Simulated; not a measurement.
# Cd2La2Sb4, r2SCAN: a self-consistent calculation at fixed positions

Program: an electronic-structure code (development build), plane waves with its own PAW datasets. The cell is a known structure type with other elements put in, at an estimated volume. It was generated, and needn't be a real material.

## Input

Lengths are in Å, energies in eV and positions fractional. Keys for the starting density, mixing and convergence are left out.

```yaml
crystal:
  lattice:
    - [4.420625, 0.0, 0.0]
    - [0.0, 4.420625, 0.0]
    - [0.0, 0.0, 10.939501]
  atoms:
    - { symbol: Cd, position: [0.75, 0.25, 0.0] }
    - { symbol: Cd, position: [0.25, 0.75, 0.0] }
    - { symbol: La, position: [0.25, 0.25, 0.7651] }
    - { symbol: La, position: [0.75, 0.75, 0.2349] }
    - { symbol: Sb, position: [0.25, 0.25, 0.322] }
    - { symbol: Sb, position: [0.75, 0.75, 0.678] }
    - { symbol: Sb, position: [0.75, 0.25, 0.5] }
    - { symbol: Sb, position: [0.25, 0.75, 0.5] }
kpoints:
  mp_grid: { grid: [4, 4, 2], shift: [0.5, 0.5, 0.5] }
magnetization:
  spin_polarized: false
scf:
  occupations: { method: fermi_dirac, width: 0.0852 }
  lower_state_search: "off"
hamiltonian:
  pseudopotentials: { kind: paw }
  xc: r2scan
basis:
  ecutwfc: 500
```

## Result

- Free energy: -55062.7790 eV per cell, -6882.8474 eV per atom (its zero depends on the PAW datasets)
- Energy extrapolated to zero smearing: -55062.6771 eV per cell
- Valence electrons: 122
- k-points at the start of the run: 3
- Spin: not polarised

Electrons near each atom are the smooth valence density's integral over a sphere (radii in Å: Cd 1.40, La 1.40, Sb 1.40). The spheres may overlap, only waves up to 11 Å⁻¹ are summed, and the values aren't ionic charges.

| Atom | Electrons |
|---|---|
| Cd 1 | 18.73 |
| Cd 2 | 18.73 |
| La 3 | 8.23 |
| La 4 | 8.23 |
| Sb 5 | 13.28 |
| Sb 6 | 13.28 |
| Sb 7 | 13.20 |
| Sb 8 | 13.20 |

Long-wave Fourier components of the smooth valence density, as its integral over the cell times exp(-iG·r), in electrons:

| h k l | d, Å | Re | Im |
|---|---|---|---|
| 0 0 1 | 10.940 | -0.53 | 0.00 |
| 0 0 2 | 5.470 | 29.1 | 0.00 |
| 0 1 1 | 4.099 | -7.86 | 0.00 |
| 0 1 -1 | 4.099 | 7.86 | 0.00 |
| 1 0 1 | 4.099 | -7.86 | 0.00 |
| 1 0 -1 | 4.099 | 7.86 | 0.00 |
| 0 0 3 | 3.647 | 26.9 | 0.00 |
| 0 1 2 | 3.438 | 17.2 | 0.00 |
| 0 1 -2 | 3.438 | -17.2 | 0.00 |
| 1 0 2 | 3.438 | 17.2 | 0.00 |
| 1 0 -2 | 3.438 | -17.2 | 0.00 |
| 1 1 0 | 3.126 | 19.2 | 0.00 |
| 1 -1 0 | 3.126 | -19.2 | 0.00 |
| 1 1 1 | 3.006 | 16.2 | 0.00 |

This state isn't known to be the ground state.
